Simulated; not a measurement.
# SnInTm2Pd4, a composed functional: a self-consistent calculation at fixed positions

Program: an electronic-structure code (development build), plane waves with its own PAW datasets. The cell is a crystal's, with a point defect. It was generated, and needn't be a real material.

## Input

Lengths are in Å, energies in eV and positions fractional. Keys for the starting density, mixing and convergence are left out.

```yaml
crystal:
  lattice:
    - [-3.33036, 6.677604, 3.41879]
    - [3.225612, 0.008075, 3.297892]
    - [3.275719, 3.332497, -0.042031]
  atoms:
    - { symbol: Sn, position: [0.989546, 0.029161, 0.976809] }
    - { symbol: In, position: [0.510879, 0.518871, 0.981892] }
    - { symbol: Tm, position: [0.246255, 0.711611, 0.484179] }
    - { symbol: Tm, position: [0.756332, 0.275559, 0.488521] }
    - { symbol: Pd, position: [0.115254, 0.368376, 0.248293] }
    - { symbol: Pd, position: [0.60403, 0.85862, 0.269006] }
    - { symbol: Pd, position: [0.385164, 0.129653, 0.743498] }
    - { symbol: Pd, position: [0.880788, 0.62792, 0.740512] }
kpoints:
  mp_grid: { grid: [3, 5, 5], shift: [0.5, 0.0, 0.5] }
magnetization:
  spin_polarized: false
scf:
  occupations: { method: fermi_dirac }
  lower_state_search: "off"
hamiltonian:
  pseudopotentials: { kind: paw }
  xc:
    exchange: { pbe: { weight: 1.0, kappa: 0.848, mu: 0.2473 } }
    correlation: { pbe: { weight: 1.0, beta: 0.0634 } }
basis:
  ecutwfc: 420
```

## Result

- Free energy: -65562.1328 eV per cell, -8195.2666 eV per atom (its zero depends on the PAW datasets)
- Energy extrapolated to zero smearing: -65561.6982 eV per cell
- Valence electrons: 145
- k-points at the start of the run: 38
- Spin: not polarised

Electrons near each atom are the smooth valence density's integral over a sphere (radii in Å: Sn 1.40, In 1.40, Tm 1.40, Pd 1.40). The spheres may overlap, only waves up to 11 Å⁻¹ are summed, and the values aren't ionic charges.

| Atom | Electrons |
|---|---|
| Sn 1 | 12.38 |
| In 2 | 11.62 |
| Tm 3 | 21.07 |
| Tm 4 | 21.07 |
| Pd 5 | 17.39 |
| Pd 6 | 17.38 |
| Pd 7 | 17.34 |
| Pd 8 | 17.43 |

Long-wave Fourier components of the smooth valence density, as its integral over the cell times exp(-iG·r), in electrons:

| h k l | d, Å | Re | Im |
|---|---|---|---|
| 1 0 0 | 7.760 | 1.19 | 1.06 |
| 1 0 1 | 4.020 | -0.99 | 0.53 |
| 0 1 0 | 3.988 | -7.41 | -0.57 |
| 0 1 1 | 3.933 | 7.98 | -0.33 |
| 2 0 0 | 3.880 | -8.87 | 1.06 |
| 0 0 1 | 3.864 | -19.7 | -0.54 |
| 1 1 1 | 3.799 | -19.2 | -4.60 |
| 1 -1 0 | 3.787 | -17.9 | 4.54 |
| 1 1 0 | 3.348 | -0.58 | -3.93 |
| 2 0 1 | 3.334 | -0.17 | 2.34 |
| 1 -1 -1 | 3.276 | -0.56 | -4.02 |
| 1 0 -1 | 3.082 | 2.14 | -0.55 |
| 2 1 1 | 3.055 | -6.55 | 1.10 |
| 2 -1 0 | 3.018 | 5.65 | 2.19 |

This state isn't known to be the ground state.
